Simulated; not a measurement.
# TbSe, PBE +U with spin-orbit coupling: a self-consistent calculation at fixed positions

Program: an electronic-structure code (development build), plane waves with its own PAW datasets. The cell is a crystal's, with a point defect. It was generated, and needn't be a real material.

## Input

Lengths are in Å, energies in eV and positions fractional. Keys for the starting density, mixing and convergence are left out.

```yaml
crystal:
  lattice:
    - [0.04114, 2.914423, 3.051161]
    - [2.884993, 0.058743, 3.033558]
    - [2.902465, 2.914292, 0.041271]
  atoms:
    - { symbol: Tb, position: [0.989251, 0.986973, 0.991051], spin: 6, spin_axis: [0.00975, 0.69068, 0.72309] }
    - { symbol: Se, position: [0.470547, 0.466542, 0.484605] }
kpoints:
  mp_grid: { grid: [5, 5, 5], shift: [0.0, 0.0, 0.0] }
magnetization:
  noncollinear: true
  spin_orbit: true
scf:
  occupations: { method: fermi_dirac, width: 0.1217 }
hamiltonian:
  pseudopotentials: { kind: paw_fr }
  xc: pbe
  hubbard:
    projectors: all-electron-ortho-atomic
    sites: [{ species: Tb, l: f, u: 6.81, j: 0.99 }]
basis:
  ecutwfc: 420
```

## Result

- Free energy: -15427.8297 eV per cell, -7713.9148 eV per atom (its zero depends on the PAW datasets)
- Energy extrapolated to zero smearing: -15427.8253 eV per cell
- Valence electrons: 35
- k-points at the start of the run: 125
- Spin: spinor wavefunctions
- Total spin moment of the cell: about (0.6, 0.6, 1.4) μB

Electrons near each atom are the smooth valence density's integral over a sphere (radii in Å: Tb 1.40, Se 1.40). The spheres may overlap, only waves up to 11 Å⁻¹ are summed, and the values aren't ionic charges. The spin moments are the program's own, under a smooth weight round each atom that overlaps its neighbours', so an atom can show some of a neighbour's spin and they needn't add up to the total.

| Atom | Electrons | Spin moment (x, y, z), μB |
|---|---|---|
| Tb 1 | 17.00 | 0.56, 0.60, 1.29 |
| Se 2 | 15.23 | 0.00, 0.00, 0.00 |

Eigenvalues of the Hubbard occupation matrices (spin and orbital together):

- Tb 1 4f: 0.00 0.00 0.00 0.00 0.00 0.98 0.99 0.99 0.99 0.99 1.00 1.00 1.00 1.00

Long-wave Fourier components of the smooth valence density, as its integral over the cell times exp(-iG·r), in electrons:

| h k l | d, Å | Re | Im |
|---|---|---|---|
| 1 1 1 | 3.431 | 2.16 | -3.00 |
| 0 0 1 | 3.369 | 1.04 | -0.42 |
| 1 0 0 | 3.366 | 1.18 | -1.31 |
| 0 1 0 | 3.340 | 1.21 | -1.41 |
| 1 1 0 | 3.021 | 21.9 | 6.02 |
| 1 0 1 | 2.884 | 21.6 | 4.39 |
| 0 1 1 | 2.873 | 21.4 | 4.80 |
| 2 1 1 | 2.107 | 14.4 | 7.38 |
| 1 2 1 | 2.090 | 14.1 | 7.59 |
| 1 0 -1 | 2.074 | 16.2 | 0.80 |
| 0 1 -1 | 2.066 | 16.2 | 1.11 |
| 1 1 2 | 2.056 | 14.5 | 6.53 |
| 1 -1 0 | 2.015 | 15.7 | -0.31 |
| 2 2 1 | 1.823 | 2.00 | -3.06 |

A later search on this cell and these settings reached a state 1.0 meV per atom lower, so the state above isn't the ground state. An open f shell has many self-consistent states, and a run often ends in a higher one.
